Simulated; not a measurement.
# P2K4Be, PBE: a self-consistent calculation at fixed positions

Program: an electronic-structure code (development build), plane waves with its own PAW datasets. The cell is strained, with displaced atoms. It was generated, and needn't be a real material.

## Input

Lengths are in Å, energies in eV and positions fractional. Keys for the starting density, mixing and convergence are left out.

```yaml
crystal:
  lattice:
    - [5.738639, -0.072095, 0.060701]
    - [-2.931756, 4.710665, -0.10984]
    - [0.132625, -3.254012, 8.095893]
  atoms:
    - { symbol: P, position: [0.053164, 0.142043, 0.232975] }
    - { symbol: P, position: [0.93753, 0.857037, 0.762925] }
    - { symbol: K, position: [0.367702, 0.75368, 0.133428] }
    - { symbol: K, position: [0.636501, 0.265697, 0.870555] }
    - { symbol: K, position: [0.220213, 0.423659, 0.627079] }
    - { symbol: K, position: [0.772347, 0.574546, 0.377518] }
    - { symbol: Be, position: [0.973401, 0.978851, 0.991079] }
kpoints:
  mp_grid: { grid: [4, 4, 3], shift: [0.0, 0.0, 0.5] }
magnetization:
  spin_polarized: false
scf:
  occupations: { method: fermi_dirac }
  lower_state_search: "off"
hamiltonian:
  pseudopotentials: { kind: paw }
  xc: pbe
basis:
  ecutwfc: 420
```

## Result

- Free energy: -7757.7325 eV per cell, -1108.2475 eV per atom (its zero depends on the PAW datasets)
- Energy extrapolated to zero smearing: -7757.7322 eV per cell
- Valence electrons: 48
- k-points at the start of the run: 26
- Spin: not polarised

Electrons near each atom are the smooth valence density's integral over a sphere (radii in Å: P 1.39, K 1.40, Be 1.31). The spheres may overlap, only waves up to 11 Å⁻¹ are summed, and the values aren't ionic charges.

| Atom | Electrons |
|---|---|
| P 1 | 4.50 |
| P 2 | 4.58 |
| K 3 | 7.85 |
| K 4 | 7.85 |
| K 5 | 7.85 |
| K 6 | 7.85 |
| Be 7 | 2.47 |

Long-wave Fourier components of the smooth valence density, as its integral over the cell times exp(-iG·r), in electrons:

| h k l | d, Å | Re | Im |
|---|---|---|---|
| 0 0 1 | 8.038 | 2.09 | 0.11 |
| 1 -1 0 | 4.810 | 1.99 | -0.19 |
| 1 0 0 | 4.740 | 1.29 | 0.59 |
| 1 -1 1 | 4.634 | -6.31 | 0.24 |
| 0 1 -1 | 4.615 | 1.13 | 0.60 |
| 1 0 -1 | 4.486 | -5.24 | -0.25 |
| 0 1 0 | 4.307 | -6.82 | 0.13 |
| 0 0 2 | 4.019 | -6.20 | -0.02 |
| 1 0 1 | 3.772 | -5.67 | 0.49 |
| 1 -1 -1 | 3.757 | -7.98 | -0.62 |
| 0 1 -2 | 3.754 | -8.23 | 0.65 |
| 1 -1 2 | 3.517 | 16.5 | 0.00 |
| 1 0 -2 | 3.413 | 16.8 | 0.68 |
| 0 1 1 | 3.300 | 15.7 | -0.57 |

This state isn't known to be the ground state.
